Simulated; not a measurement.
# GdAs2, a composed functional: a self-consistent calculation at fixed positions

Program: an electronic-structure code (development build), plane waves with its own PAW datasets. The cell is a known structure type with other elements put in, at an estimated volume. It was generated, and needn't be a real material.

## Input

Lengths are in Å, energies in eV and positions fractional. Keys for the starting density, mixing and convergence are left out.

```yaml
crystal:
  lattice:
    - [0.0, 3.174712, 3.174712]
    - [3.174712, 0.0, 3.174712]
    - [3.174712, 3.174712, 0.0]
  atoms:
    - { symbol: Gd, position: [0.0, 0.0, 0.0] }
    - { symbol: As, position: [0.25, 0.25, 0.25] }
    - { symbol: As, position: [0.75, 0.75, 0.75] }
kpoints:
  mp_grid: { grid: [5, 5, 5], shift: [0.0, 0.0, 0.0] }
magnetization:
  spin_polarized: false
scf:
  occupations: { method: fermi_dirac, width: 0.0274 }
  lower_state_search: "off"
hamiltonian:
  pseudopotentials: { kind: paw }
  xc: { exchange: { rpw86: 0.67, b88: 0.33 }, correlation: pbe }
basis:
  ecutwfc: 420
```

## Result

- Free energy: -19141.1386 eV per cell, -6380.3795 eV per atom (its zero depends on the PAW datasets)
- Energy extrapolated to zero smearing: -19141.1082 eV per cell
- Valence electrons: 48
- k-points at the start of the run: 10
- Spin: not polarised

Electrons near each atom are the smooth valence density's integral over a sphere (radii in Å: Gd 1.40, As 1.40). The spheres may overlap, only waves up to 11 Å⁻¹ are summed, and the values aren't ionic charges.

| Atom | Electrons |
|---|---|
| Gd 1 | 16.22 |
| As 2 | 14.15 |
| As 3 | 14.15 |

Long-wave Fourier components of the smooth valence density, as the integral over the cell of the density times exp(-iG·r), in electrons:

| h k l | d, Å | Re | Im |
|---|---|---|---|
| 0 0 1 | 3.666 | 12.2 | 0.00 |
| 0 1 0 | 3.666 | 12.2 | 0.00 |
| 1 0 0 | 3.666 | 12.2 | 0.00 |
| 1 1 1 | 3.666 | 12.2 | 0.00 |
| 0 1 1 | 3.175 | -9.82 | 0.00 |
| 1 0 1 | 3.175 | -9.82 | 0.00 |
| 1 1 0 | 3.175 | -9.82 | 0.00 |
| 1 -1 0 | 2.245 | 23.7 | 0.00 |
| 0 1 -1 | 2.245 | 23.7 | 0.00 |
| 1 0 -1 | 2.245 | 23.7 | 0.00 |
| 1 1 2 | 2.245 | 23.7 | 0.00 |
| 1 2 1 | 2.245 | 23.7 | 0.00 |
| 2 1 1 | 2.245 | 23.7 | 0.00 |
| 1 2 2 | 1.914 | 6.08 | 0.00 |

A later search on this cell and these settings reached a state 33 meV per atom lower, so the state above isn't the ground state. Spin polarisation was switched off, and a magnetic state may lie much lower.
